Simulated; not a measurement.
# Br4Cu4S4Hg4, r2SCAN: a self-consistent calculation at fixed positions

Program: an electronic-structure code (development build), plane waves with its own PAW datasets. The cell is a known structure type with other elements put in, at an estimated volume. It was generated, and needn't be a real material.

## Input

Lengths are in Å, energies in eV and positions fractional. Keys for the starting density, mixing and convergence are left out.

```yaml
crystal:
  lattice:
    - [10.178384, 0.0, 0.0]
    - [0.0, 4.30244, 0.0]
    - [0.0, 0.0, 9.235479]
  atoms:
    - { symbol: Br, position: [0.25, 0.0, 0.4623] }
    - { symbol: Br, position: [0.75, 0.0, 0.5377] }
    - { symbol: Cu, position: [0.0925, 0.0, 0.2163] }
    - { symbol: Cu, position: [0.4075, 0.0, 0.2163] }
    - { symbol: Cu, position: [0.5925, 0.0, 0.7837] }
    - { symbol: Cu, position: [0.9075, 0.0, 0.7837] }
    - { symbol: Br, position: [0.25, 0.0, 0.0188] }
    - { symbol: Br, position: [0.75, 0.0, 0.9812] }
    - { symbol: S, position: [0.0078, 0.5, 0.7659] }
    - { symbol: S, position: [0.4922, 0.5, 0.7659] }
    - { symbol: S, position: [0.5078, 0.5, 0.2341] }
    - { symbol: S, position: [0.9922, 0.5, 0.2341] }
    - { symbol: Hg, position: [0.25, 0.5, 0.78217] }
    - { symbol: Hg, position: [0.75, 0.5, 0.21783] }
    - { symbol: Hg, position: [0.0, 0.5, 0.5] }
    - { symbol: Hg, position: [0.5, 0.5, 0.5] }
kpoints:
  mp_grid: { grid: [2, 4, 2], shift: [0.5, 0.0, 0.0] }
magnetization:
  spin_polarized: false
scf:
  occupations: { method: fermi_dirac, width: 0.035 }
  lower_state_search: "off"
hamiltonian:
  pseudopotentials: { kind: paw }
  xc: r2scan
basis:
  ecutwfc: 500
```

## Result

- Free energy: -96636.4339 eV per cell, -6039.7771 eV per atom (its zero depends on the PAW datasets)
- Energy extrapolated to zero smearing: -96636.4339 eV per cell
- Valence electrons: 208
- k-points at the start of the run: 6
- Spin: not polarised

Electrons near each atom are the smooth valence density's integral over a sphere (radii in Å: Br 1.40, Cu 1.40, S 1.32, Hg 1.40). The spheres may overlap, only waves up to 11 Å⁻¹ are summed, and the values aren't ionic charges.

| Atom | Electrons |
|---|---|
| Br 1 | 6.04 |
| Br 2 | 6.04 |
| Cu 3 | 18.40 |
| Cu 4 | 18.40 |
| Cu 5 | 18.40 |
| Cu 6 | 18.40 |
| Br 7 | 6.17 |
| Br 8 | 6.17 |
| S 9 | 5.34 |
| S 10 | 5.34 |
| S 11 | 5.34 |
| S 12 | 5.34 |
| Hg 13 | 18.52 |
| Hg 14 | 18.52 |
| Hg 15 | 18.52 |
| Hg 16 | 18.52 |

Long-wave Fourier components of the smooth valence density, as the integral over the cell of the density times exp(-iG·r), in electrons:

| h k l | d, Å | Re | Im |
|---|---|---|---|
| 0 0 1 | 9.236 | -12.2 | 0.00 |
| 1 0 1 | 6.840 | -6.37 | 0.00 |
| 1 0 -1 | 6.840 | 6.37 | 0.00 |
| 2 0 0 | 5.089 | 24.3 | 0.00 |
| 0 0 2 | 4.618 | -56.9 | 0.00 |
| 2 0 1 | 4.457 | -30.9 | 0.00 |
| 2 0 -1 | 4.457 | -30.9 | 0.00 |
| 0 1 0 | 4.302 | 5.92 | 0.00 |
| 1 0 2 | 4.205 | -0.56 | 0.00 |
| 1 0 -2 | 4.205 | 0.56 | 0.00 |
| 0 1 1 | 3.900 | 36.0 | 0.00 |
| 0 1 -1 | 3.900 | 36.0 | 0.00 |
| 1 1 1 | 3.642 | -65.1 | 0.00 |
| 1 1 -1 | 3.642 | 65.1 | 0.00 |

This state isn't known to be the ground state.
